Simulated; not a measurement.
# Cl2B2N2H10, r2SCAN: a self-consistent calculation at fixed positions

Program: an electronic-structure code (development build), plane waves with its own PAW datasets. The cell is a known structure type with other elements put in, at an estimated volume, with no exact symmetry. It was generated, and needn't be a real material.

## Input

Lengths are in Å, energies in eV and positions fractional. Keys for the starting density, mixing and convergence are left out.

```yaml
crystal:
  lattice:
    - [3.38685887, 2.98840288, -0.01133912]
    - [3.37929813, -2.97984667, -0.00314781]
    - [0.01792144, 0.01146643, -8.3864145]
  atoms:
    - { symbol: Cl, position: [0.668606, 0.327814, 0.152081] }
    - { symbol: Cl, position: [0.323846, 0.667715, 0.66347] }
    - { symbol: B, position: [0.861516, 0.153002, 0.972173] }
    - { symbol: B, position: [0.134193, 0.85134, 0.483438] }
    - { symbol: "N", position: [0.111512, 0.899013, 0.044829] }
    - { symbol: "N", position: [0.900473, 0.113975, 0.544683] }
    - { symbol: H, position: [0.965449, 0.316873, 0.922847] }
    - { symbol: H, position: [0.035478, 0.686641, 0.414562] }
    - { symbol: H, position: [0.69736, 0.005553, 0.899607] }
    - { symbol: H, position: [0.318309, 0.981083, 0.409344] }
    - { symbol: H, position: [0.219641, 0.787929, 0.95209] }
    - { symbol: H, position: [0.786356, 0.214615, 0.467442] }
    - { symbol: H, position: [0.997126, 0.737031, 0.127673] }
    - { symbol: H, position: [0.008789, 0.242738, 0.629518] }
    - { symbol: H, position: [0.252664, 0.973043, 0.123164] }
    - { symbol: H, position: [0.732449, 0.021467, 0.609517] }
kpoints:
  mp_grid: { grid: [4, 4, 2], shift: [0.0, 0.0, 0.5] }
magnetization:
  spin_polarized: false
scf:
  occupations: { method: fermi_dirac, width: 0.0109 }
  lower_state_search: "off"
hamiltonian:
  pseudopotentials: { kind: paw }
  xc: r2scan
total_charge: 2
basis:
  ecutwfc: 500
```

## Result

- Free energy: -3412.7531 eV per cell, -213.2971 eV per atom (its zero depends on the PAW datasets)
- Energy extrapolated to zero smearing: -3412.7514 eV per cell
- Valence electrons: 38
- k-points at the start of the run: 16
- Spin: not polarised

Electrons near each atom are the smooth valence density's integral over a sphere (radii in Å: Cl 1.28, B 1.15, N 1.02, H 0.66). The spheres may overlap, only waves up to 11 Å⁻¹ are summed, and the values aren't ionic charges.

| Atom | Electrons |
|---|---|
| Cl 1 | 6.05 |
| Cl 2 | 6.06 |
| B 3 | 3.64 |
| B 4 | 3.62 |
| N 5 | 5.43 |
| N 6 | 5.60 |
| H 7 | 0.92 |
| H 8 | 0.84 |
| H 9 | 0.70 |
| H 10 | 0.67 |
| H 11 | 0.94 |
| H 12 | 1.16 |
| H 13 | 0.70 |
| H 14 | 0.83 |
| H 15 | 0.96 |
| H 16 | 0.86 |

Long-wave Fourier components of the smooth valence density, as its integral over the cell times exp(-iG·r), in electrons:

| h k l | d, Å | Re | Im |
|---|---|---|---|
| 0 0 1 | 8.386 | 0.31 | 0.47 |
| 1 0 0 | 4.481 | 7.25 | -0.31 |
| 0 1 0 | 4.470 | 6.67 | -0.28 |
| 0 0 2 | 4.193 | 9.56 | -11.2 |
| 1 0 1 | 3.961 | 3.10 | 1.86 |
| 0 1 1 | 3.946 | -3.29 | -1.69 |
| 1 0 -1 | 3.945 | -3.77 | 1.50 |
| 0 1 -1 | 3.943 | 3.22 | -1.52 |
| 1 1 0 | 3.383 | 19.1 | -0.31 |
| 1 1 1 | 3.142 | 0.16 | -0.26 |
| 1 1 -1 | 3.133 | 0.13 | -0.78 |
| 1 0 2 | 3.069 | 8.17 | 0.80 |
| 0 1 2 | 3.059 | 7.54 | -0.21 |
| 0 1 -2 | 3.057 | 8.17 | -1.08 |

This state isn't known to be the ground state.
